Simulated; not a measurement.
# N4Sr2, a composed functional: a self-consistent calculation at fixed positions

Program: an electronic-structure code (development build), plane waves with its own PAW datasets. The cell is a known structure type with other elements put in, then strained and with its atoms displaced. It was generated, and needn't be a real material.

## Input

Lengths are in Å, energies in eV and positions fractional. Keys for the starting density, mixing and convergence are left out.

```yaml
crystal:
  lattice:
    - [3.595134, 2.302694, 0.006537]
    - [3.555485, -2.240173, 0.024197]
    - [2.276582, 0.049193, -7.536855]
  atoms:
    - { symbol: "N", position: [0.462481, 0.107404, 0.933577] }
    - { symbol: "N", position: [0.884404, 0.548738, 0.564997] }
    - { symbol: "N", position: [0.559846, 0.891753, 0.056244] }
    - { symbol: "N", position: [0.124255, 0.446311, 0.438194] }
    - { symbol: Sr, position: [0.188263, 0.821956, 0.748993] }
    - { symbol: Sr, position: [0.805829, 0.188935, 0.255489] }
kpoints:
  mp_grid: { grid: [5, 5, 3], shift: [0.5, 0.0, 0.5] }
magnetization:
  spin_polarized: false
scf:
  occupations: { method: fermi_dirac, width: 0.0181 }
  lower_state_search: "off"
hamiltonian:
  pseudopotentials: { kind: paw }
  xc:
    exchange: { pbe: { weight: 1.0, kappa: 0.71, mu: 0.2291 } }
    correlation: lyp
basis:
  ecutwfc: 420
```

## Result

- Free energy: -8635.0829 eV per cell, -1439.1805 eV per atom (its zero depends on the PAW datasets)
- Energy extrapolated to zero smearing: -8635.0801 eV per cell
- Valence electrons: 40
- k-points at the start of the run: 38
- Spin: not polarised

Electrons near each atom are the smooth valence density's integral over a sphere (radii in Å: N 1.02, Sr 1.40). The spheres may overlap, only waves up to 11 Å⁻¹ are summed, and the values aren't ionic charges.

| Atom | Electrons |
|---|---|
| N 1 | 5.45 |
| N 2 | 5.25 |
| N 3 | 5.44 |
| N 4 | 5.25 |
| Sr 5 | 7.99 |
| Sr 6 | 7.99 |

Long-wave Fourier components of the smooth valence density, as its integral over the cell times exp(-iG·r), in electrons:

| h k l | d, Å | Re | Im |
|---|---|---|---|
| 0 0 1 | 7.546 | -0.36 | 0.38 |
| 1 0 0 | 3.812 | 2.36 | 0.45 |
| 0 0 2 | 3.773 | -0.84 | 0.57 |
| 0 1 0 | 3.761 | 3.21 | -0.26 |
| 1 0 1 | 3.654 | -2.53 | 0.54 |
| 0 1 1 | 3.588 | 2.61 | 0.79 |
| 1 1 1 | 3.521 | 0.34 | 0.10 |
| 1 1 0 | 3.427 | -2.92 | 0.38 |
| 1 0 -1 | 3.197 | -18.8 | 0.45 |
| 0 1 -1 | 3.181 | 19.0 | -0.09 |
| 1 1 2 | 2.997 | -21.7 | 0.63 |
| 1 0 2 | 2.935 | 0.04 | -0.26 |
| 0 1 2 | 2.889 | 0.55 | 0.65 |
| 1 1 -1 | 2.831 | -0.93 | 0.45 |

This state isn't known to be the ground state.
